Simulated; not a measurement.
# NaSb, HSE06: a self-consistent calculation at fixed positions

Program: an electronic-structure code (development build), plane waves with its own PAW datasets. The cell is a known structure type with other elements put in, then strained and with its atoms displaced. It was generated, and needn't be a real material.

## Input

Lengths are in Å, energies in eV and positions fractional. Keys for the starting density, mixing and convergence are left out.

```yaml
crystal:
  lattice:
    - [-0.03795, 2.867372, 3.001686]
    - [2.972948, -0.083917, 3.047653]
    - [2.905666, 2.846057, -0.016635]
  atoms:
    - { symbol: Na, position: [0.02919, 0.969968, 0.019058] }
    - { symbol: Sb, position: [0.497783, 0.521261, 0.491008] }
kpoints:
  mp_grid: { grid: [3, 3, 3], shift: [0, 0, 0] }
magnetization:
  spin_polarized: false
scf:
  occupations: { method: fermi_dirac, width: 0.0304 }
hamiltonian:
  pseudopotentials: { kind: paw }
  xc: hse06
basis:
  ecutwfc: 420
```

## Result

The hybrid ran on the mesh above. Its free energy and density were then corrected to a 5×5×5 mesh, by adding the change that a PBE run showed between the two meshes.

- Free energy: -7974.5102 eV per cell, -3987.2551 eV per atom (its zero depends on the PAW datasets)
- Valence electrons: 24
- k-points at the start of the run: 14
- Spin: not polarised

Electrons near each atom are the smooth valence density's integral over a sphere (radii in Å: Na 1.40, Sb 1.40). The spheres may overlap, only waves up to 11 Å⁻¹ are summed, and the values aren't ionic charges.

| Atom | Electrons |
|---|---|
| Na 1 | 8.48 |
| Sb 2 | 12.98 |

Long-wave Fourier components of the smooth valence density, as its integral over the cell times exp(-iG·r), in electrons:

| h k l | d, Å | Re | Im |
|---|---|---|---|
| 0 1 0 | 3.497 | -2.88 | 2.64 |
| 1 0 0 | 3.426 | -2.90 | -1.42 |
| 0 0 1 | 3.390 | -2.77 | -1.38 |
| 1 1 1 | 3.365 | -2.78 | -0.18 |
| 1 1 0 | 3.032 | 15.5 | -1.03 |
| 0 1 1 | 2.957 | 15.2 | -0.22 |
| 1 0 1 | 2.897 | 14.7 | -1.34 |
| 1 2 1 | 2.127 | 11.7 | -0.82 |
| 0 1 -1 | 2.117 | 11.4 | 0.50 |
| 1 0 -1 | 2.107 | 11.7 | -0.62 |
| 1 -1 0 | 2.107 | 11.3 | -1.10 |
| 2 1 1 | 2.073 | 11.4 | -1.91 |
| 1 1 2 | 2.033 | 11.3 | -1.29 |
| 1 2 0 | 1.838 | -0.21 | 2.29 |

This state isn't known to be the ground state.
